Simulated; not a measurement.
# O8V2In2, a composed functional +U: a self-consistent calculation at fixed positions

Program: an electronic-structure code (development build), plane waves with its own PAW datasets. The cell is a known structure type with other elements put in, then strained and with its atoms displaced. It was generated, and needn't be a real material.

## Input

Lengths are in Å, energies in eV and positions fractional. Keys for the starting density, mixing and convergence are left out.

```yaml
crystal:
  lattice:
    - [4.762182, -0.115623, 0.027665]
    - [-0.13824, 5.643851, 0.196402]
    - [-0.096924, 0.178401, 5.249839]
  atoms:
    - { symbol: O, position: [0.223811, 0.108832, 0.623619] }
    - { symbol: O, position: [0.747925, 0.130604, 0.909594] }
    - { symbol: O, position: [0.766457, 0.888969, 0.397377] }
    - { symbol: O, position: [0.243051, 0.896592, 0.133364] }
    - { symbol: O, position: [0.285658, 0.411396, 0.074087] }
    - { symbol: O, position: [0.704587, 0.396681, 0.428441] }
    - { symbol: O, position: [0.721153, 0.584271, 0.925121] }
    - { symbol: O, position: [0.305078, 0.643674, 0.595096] }
    - { symbol: V, position: [0.483049, 0.689267, 0.241545] }
    - { symbol: V, position: [0.501471, 0.307158, 0.779011] }
    - { symbol: In, position: [0.992426, 0.190271, 0.246121] }
    - { symbol: In, position: [0.961293, 0.836342, 0.744651] }
kpoints:
  mp_grid: { grid: [4, 3, 4], shift: [0.0, 0.0, 0.5] }
magnetization:
  spin_polarized: false
scf:
  occupations: { method: methfessel_paxton, width: 0.1312 }
  lower_state_search: "off"
hamiltonian:
  pseudopotentials: { kind: paw }
  xc: { exchange: rpbe, correlation: lda }
  hubbard:
    projectors: all-electron-ortho-atomic
    sites: [{ species: V, l: d, u_eff: 2.5 }]
basis:
  ecutwfc: 420
```

## Result

- Free energy: -21818.3416 eV per cell, -1818.1951 eV per atom (its zero depends on the PAW datasets)
- Energy extrapolated to zero smearing: -21818.3416 eV per cell
- Valence electrons: 100
- k-points at the start of the run: 24
- Spin: not polarised

Electrons near each atom are the smooth valence density's integral over a sphere (radii in Å: O 0.95, V 1.40, In 1.40). The spheres may overlap, only waves up to 11 Å⁻¹ are summed, and the values aren't ionic charges.

| Atom | Electrons |
|---|---|
| O 1 | 5.74 |
| O 2 | 5.83 |
| O 3 | 5.77 |
| O 4 | 5.73 |
| O 5 | 5.74 |
| O 6 | 5.64 |
| O 7 | 5.73 |
| O 8 | 5.61 |
| V 9 | 12.87 |
| V 10 | 13.12 |
| In 11 | 11.73 |
| In 12 | 11.83 |

Eigenvalues of the Hubbard occupation matrices (for one spin):

- V 9 3d: 0.24 0.26 0.29 0.37 0.39
- V 10 3d: 0.23 0.26 0.30 0.37 0.38

Long-wave Fourier components of the smooth valence density, as its integral over the cell times exp(-iG·r), in electrons:

| h k l | d, Å | Re | Im |
|---|---|---|---|
| 0 1 0 | 5.629 | 0.78 | -0.60 |
| 0 0 1 | 5.241 | 2.55 | -0.02 |
| 1 0 0 | 4.758 | -4.90 | 2.08 |
| 0 1 1 | 3.974 | 1.14 | -2.91 |
| 1 -1 0 | 3.722 | 17.8 | 1.02 |
| 0 1 -1 | 3.711 | -6.63 | -4.31 |
| 1 1 0 | 3.551 | 20.2 | -1.13 |
| 1 0 -1 | 3.541 | 0.09 | 0.22 |
| 1 0 1 | 3.505 | -4.43 | -0.42 |
| 1 -1 -1 | 3.114 | -27.1 | -3.83 |
| 1 1 1 | 2.990 | -26.3 | 0.49 |
| 1 -1 1 | 2.961 | 25.8 | 2.73 |
| 1 1 -1 | 2.892 | 24.7 | 3.32 |
| 0 2 0 | 2.814 | -13.3 | 1.15 |

This state isn't known to be the ground state.
